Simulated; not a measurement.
# Mn2Sb2S4Br2, PBE: a self-consistent calculation at fixed positions

Program: an electronic-structure code (development build), plane waves with its own PAW datasets. The cell is strained, with displaced atoms. It was generated, and needn't be a real material.

## Input

Lengths are in Å, energies in eV and positions fractional. Keys for the starting density, mixing and convergence are left out.

```yaml
crystal:
  lattice:
    - [-0.04802, 3.741617, 0.089485]
    - [6.139993, -1.949799, -0.019511]
    - [0.123336, -0.224782, -9.589014]
  atoms:
    - { symbol: Mn, position: [0.969898, 0.997993, 0.506236] }
    - { symbol: Sb, position: [0.27516, 0.591778, 0.809866] }
    - { symbol: Sb, position: [0.734101, 0.364574, 0.191946] }
    - { symbol: S, position: [0.939664, 0.821605, 0.75031] }
    - { symbol: S, position: [0.099691, 0.152118, 0.255658] }
    - { symbol: Br, position: [0.34126, 0.725341, 0.444244] }
    - { symbol: Br, position: [0.594082, 0.282422, 0.566144] }
    - { symbol: S, position: [0.384172, 0.733111, 0.043068] }
    - { symbol: S, position: [0.625501, 0.299401, 0.959959] }
    - { symbol: Mn, position: [0.978823, 0.010294, 0.977553] }
kpoints:
  mp_grid: { grid: [5, 3, 2], shift: [0.5, 0.0, 0.0] }
magnetization:
  spin_polarized: false
scf:
  occupations: { method: fermi_dirac }
  lower_state_search: "off"
hamiltonian:
  pseudopotentials: { kind: paw }
  xc: pbe
basis:
  ecutwfc: 420
```

## Result

- Free energy: -29940.0833 eV per cell, -2994.0083 eV per atom (its zero depends on the PAW datasets)
- Energy extrapolated to zero smearing: -29939.8589 eV per cell
- Valence electrons: 98
- k-points at the start of the run: 16
- Spin: not polarised

Electrons near each atom are the smooth valence density's integral over a sphere (radii in Å: Mn 1.40, Sb 1.40, S 1.32, Br 1.40). The spheres may overlap, only waves up to 11 Å⁻¹ are summed, and the values aren't ionic charges.

| Atom | Electrons |
|---|---|
| Mn 1 | 14.19 |
| Sb 2 | 13.21 |
| Sb 3 | 13.33 |
| S 4 | 5.50 |
| S 5 | 5.50 |
| Br 6 | 6.07 |
| Br 7 | 6.06 |
| S 8 | 5.32 |
| S 9 | 5.46 |
| Mn 10 | 14.16 |

Long-wave Fourier components of the smooth valence density, as its integral over the cell times exp(-iG·r), in electrons:

| h k l | d, Å | Re | Im |
|---|---|---|---|
| 0 0 1 | 9.581 | 8.59 | 2.81 |
| 0 1 0 | 6.114 | 8.76 | -2.63 |
| 0 1 1 | 5.173 | -22.9 | -2.25 |
| 0 1 -1 | 5.136 | 9.15 | -1.05 |
| 0 0 2 | 4.791 | 13.7 | 2.47 |
| 0 1 2 | 3.785 | 17.9 | 2.26 |
| 0 1 -2 | 3.757 | 38.9 | 0.28 |
| 1 -1 0 | 3.600 | 9.52 | 3.63 |
| 1 0 0 | 3.549 | 15.8 | 2.12 |
| 1 -1 -1 | 3.424 | 5.12 | -2.87 |
| 1 0 -1 | 3.376 | -12.6 | -0.85 |
| 1 -1 1 | 3.318 | -12.1 | 5.61 |
| 1 0 1 | 3.283 | 10.7 | 1.81 |
| 0 0 3 | 3.194 | -15.6 | 6.15 |

This state isn't known to be the ground state.
